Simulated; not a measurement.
# LiHg3, a composed functional: a self-consistent calculation at fixed positions

Program: an electronic-structure code (development build), plane waves with its own PAW datasets. The cell is a crystal's, with a point defect. It was generated, and needn't be a real material.

## Input

Lengths are in Å, energies in eV and positions fractional. Keys for the starting density, mixing and convergence are left out.

```yaml
crystal:
  lattice:
    - [3.310653, 0.001807, -3.539696]
    - [-0.02125, 3.33172, -0.023056]
    - [3.305103, -0.044306, 3.534147]
  atoms:
    - { symbol: Li, position: [0.998482, 0.497701, 0.490201] }
    - { symbol: Hg, position: [0.499247, 0.499598, 0.001076] }
    - { symbol: Hg, position: [0.99499, 0.998593, 0.001389] }
    - { symbol: Hg, position: [0.504082, 0.018147, 0.501958] }
kpoints:
  mp_grid: { grid: [2, 3, 2], shift: [0, 0, 0] }
magnetization:
  spin_polarized: false
scf:
  occupations: { method: fermi_dirac }
hamiltonian:
  pseudopotentials: { kind: paw }
  xc: { preset: r2scan0, exx: 0.12 }
basis:
  ecutwfc: 500
```

## Result

The hybrid ran on the mesh above. Its free energy and density were then corrected to a 4×5×4 mesh, by adding the change that an r2SCAN run showed between the two meshes.

- Free energy: -41684.9134 eV per cell, -10421.2284 eV per atom (its zero depends on the PAW datasets)
- Valence electrons: 63
- k-points at the start of the run: 8
- Spin: not polarised

Electrons near each atom are the smooth valence density's integral over a sphere (radii in Å: Li 1.40, Hg 1.40). The spheres may overlap, only waves up to 11 Å⁻¹ are summed, and the values aren't ionic charges.

| Atom | Electrons |
|---|---|
| Li 1 | 2.61 |
| Hg 2 | 18.69 |
| Hg 3 | 18.65 |
| Hg 4 | 18.65 |

Long-wave Fourier components of the smooth valence density, as the integral over the cell of the density times exp(-iG·r), in electrons:

| h k l | d, Å | Re | Im |
|---|---|---|---|
| 1 0 0 | 4.836 | -14.1 | 0.88 |
| 0 0 1 | 4.827 | 14.2 | -0.20 |
| 1 0 -1 | 3.537 | 12.1 | 0.32 |
| 0 1 0 | 3.331 | 11.6 | -1.49 |
| 1 0 1 | 3.308 | 11.6 | -0.33 |
| 0 1 -1 | 2.766 | -9.88 | 1.20 |
| 1 -1 0 | 2.744 | 9.88 | -0.73 |
| 1 1 0 | 2.743 | 9.94 | 2.11 |
| 0 1 1 | 2.718 | -9.68 | 1.63 |
| 1 1 -1 | 2.441 | 32.1 | -0.71 |
| 2 0 0 | 2.418 | 31.8 | 0.24 |
| 0 0 2 | 2.414 | 31.8 | -0.36 |
| 1 -1 -1 | 2.409 | 31.7 | 1.31 |
| 1 -1 1 | 2.362 | 31.0 | 0.93 |

This state isn't known to be the ground state.
